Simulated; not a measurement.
# Si4O8, a composed functional: a self-consistent calculation at fixed positions

Program: an electronic-structure code (development build), plane waves with its own PAW datasets. The cell is strained, with displaced atoms. It was generated, and needn't be a real material.

## Input

Lengths are in Å, energies in eV and positions fractional. Keys for the starting density, mixing and convergence are left out.

```yaml
crystal:
  lattice:
    - [4.605228, -0.01176, -0.006154]
    - [-0.013809, 5.398356, -0.063877]
    - [-1.506004, -0.051238, 4.695631]
  atoms:
    - { symbol: Si, position: [0.007639, 0.512054, 0.986894] }
    - { symbol: Si, position: [0.530858, 0.499911, 0.541037] }
    - { symbol: Si, position: [0.946371, 0.017624, 0.227358] }
    - { symbol: Si, position: [0.531742, 0.005616, 0.56862] }
    - { symbol: O, position: [0.303267, 0.998922, 0.252388] }
    - { symbol: O, position: [0.458323, 0.741707, 0.676521] }
    - { symbol: O, position: [0.456617, 0.24716, 0.70585] }
    - { symbol: O, position: [0.912543, 0.51431, 0.646961] }
    - { symbol: O, position: [0.81755, 0.234093, 0.0773] }
    - { symbol: O, position: [0.831864, 0.743071, 0.063557] }
    - { symbol: O, position: [0.882442, 0.985586, 0.492495] }
    - { symbol: O, position: [0.369345, 0.50471, 0.203738] }
kpoints:
  mp_grid: { grid: [4, 4, 4], shift: [0.5, 0.5, 0.0] }
magnetization:
  spin_polarized: false
scf:
  occupations: { method: fermi_dirac }
  lower_state_search: "off"
hamiltonian:
  pseudopotentials: { kind: paw }
  xc: { exchange: rpw86, correlation: lda }
basis:
  ecutwfc: 420
```

## Result

- Free energy: -7301.4493 eV per cell, -608.4541 eV per atom (its zero depends on the PAW datasets)
- Energy extrapolated to zero smearing: -7301.4493 eV per cell
- Valence electrons: 64
- k-points at the start of the run: 32
- Spin: not polarised

Electrons near each atom are the smooth valence density's integral over a sphere (radii in Å: Si 1.40, O 0.95). The spheres may overlap, only waves up to 11 Å⁻¹ are summed, and the values aren't ionic charges.

| Atom | Electrons |
|---|---|
| Si 1 | 6.51 |
| Si 2 | 7.39 |
| Si 3 | 9.29 |
| Si 4 | 7.45 |
| O 5 | 6.10 |
| O 6 | 6.14 |
| O 7 | 6.05 |
| O 8 | 6.01 |
| O 9 | 6.10 |
| O 10 | 6.06 |
| O 11 | 6.11 |
| O 12 | 5.99 |

Long-wave Fourier components of the smooth valence density, as its integral over the cell times exp(-iG·r), in electrons:

| h k l | d, Å | Re | Im |
|---|---|---|---|
| 0 1 0 | 5.397 | 0.24 | 1.11 |
| 0 0 1 | 4.693 | -2.88 | -1.80 |
| 1 0 0 | 4.383 | -2.33 | 5.37 |
| 1 0 -1 | 3.845 | 8.60 | 7.80 |
| 0 1 -1 | 3.583 | -3.89 | 4.86 |
| 0 1 1 | 3.501 | -4.56 | -7.18 |
| 1 -1 0 | 3.423 | 1.66 | -0.64 |
| 1 1 0 | 3.382 | 1.24 | 1.29 |
| 1 1 -1 | 3.145 | -1.40 | 7.18 |
| 1 -1 -1 | 3.119 | -3.41 | 3.98 |
| 1 0 1 | 2.803 | -0.80 | -1.04 |
| 0 2 0 | 2.699 | 2.26 | -2.46 |
| 1 -1 1 | 2.510 | 1.04 | -4.95 |
| 1 1 1 | 2.466 | 0.23 | -5.11 |

This state isn't known to be the ground state.
